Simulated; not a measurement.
# Cl6K2Mn, a composed functional: a self-consistent calculation at fixed positions

Program: an electronic-structure code (development build), plane waves with its own PAW datasets. The cell is strained, with displaced atoms. It was generated, and needn't be a real material.

## Input

Lengths are in Å, energies in eV and positions fractional. Keys for the starting density, mixing and convergence are left out.

```yaml
crystal:
  lattice:
    - [0.000425, 4.806031, 4.936853]
    - [4.722388, 0.049459, 4.887819]
    - [4.771002, 4.805611, 0.000845]
  atoms:
    - { symbol: Cl, position: [0.738584, 0.286886, 0.25313] }
    - { symbol: Cl, position: [0.241939, 0.746608, 0.268193] }
    - { symbol: Cl, position: [0.23785, 0.775324, 0.736171] }
    - { symbol: Cl, position: [0.716727, 0.247695, 0.799253] }
    - { symbol: Cl, position: [0.254443, 0.202642, 0.739427] }
    - { symbol: Cl, position: [0.73299, 0.780249, 0.234817] }
    - { symbol: K, position: [0.272236, 0.259129, 0.231184] }
    - { symbol: K, position: [0.74932, 0.749761, 0.722295] }
    - { symbol: Mn, position: [0.994925, 0.969448, 0.031243] }
kpoints:
  mp_grid: { grid: [3, 4, 3], shift: [0.0, 0.5, 0.5] }
magnetization:
  spin_polarized: false
scf:
  occupations: { method: methfessel_paxton, width: 0.0292 }
  lower_state_search: "off"
hamiltonian:
  pseudopotentials: { kind: paw }
  xc: { exchange: b88, correlation: pbe }
basis:
  ecutwfc: 420
```

## Result

- Free energy: -13499.5318 eV per cell, -1499.9480 eV per atom (its zero depends on the PAW datasets)
- Energy extrapolated to zero smearing: -13499.5310 eV per cell
- Valence electrons: 75
- k-points at the start of the run: 18
- Spin: not polarised

Electrons near each atom are the smooth valence density's integral over a sphere (radii in Å: Cl 1.28, K 1.40, Mn 1.40). The spheres may overlap, only waves up to 11 Å⁻¹ are summed, and the values aren't ionic charges.

| Atom | Electrons |
|---|---|
| Cl 1 | 6.13 |
| Cl 2 | 6.17 |
| Cl 3 | 6.17 |
| Cl 4 | 6.17 |
| Cl 5 | 6.17 |
| Cl 6 | 6.21 |
| K 7 | 7.82 |
| K 8 | 7.81 |
| Mn 9 | 14.38 |

Long-wave Fourier components of the smooth valence density, as the integral over the cell of the density times exp(-iG·r), in electrons:

| h k l | d, Å | Re | Im |
|---|---|---|---|
| 1 1 1 | 5.576 | 16.0 | 0.82 |
| 0 0 1 | 5.575 | 13.1 | -2.77 |
| 1 0 0 | 5.573 | 10.4 | 0.37 |
| 0 1 0 | 5.499 | 14.7 | 2.56 |
| 1 1 0 | 4.912 | 9.56 | 3.43 |
| 1 0 1 | 4.781 | 9.42 | 0.17 |
| 0 1 1 | 4.746 | 9.25 | -0.59 |
| 2 1 1 | 3.444 | 13.8 | -1.97 |
| 1 0 -1 | 3.430 | 12.7 | 2.84 |
| 0 1 -1 | 3.408 | 13.2 | -1.26 |
| 1 2 1 | 3.396 | 14.7 | 2.88 |
| 1 1 2 | 3.386 | 13.4 | 4.99 |
| 1 -1 0 | 3.351 | 13.6 | -5.40 |
| 2 1 0 | 2.959 | 10.1 | 1.94 |

This state isn't known to be the ground state. Spin polarisation was switched off, and a magnetic state may lie much lower.
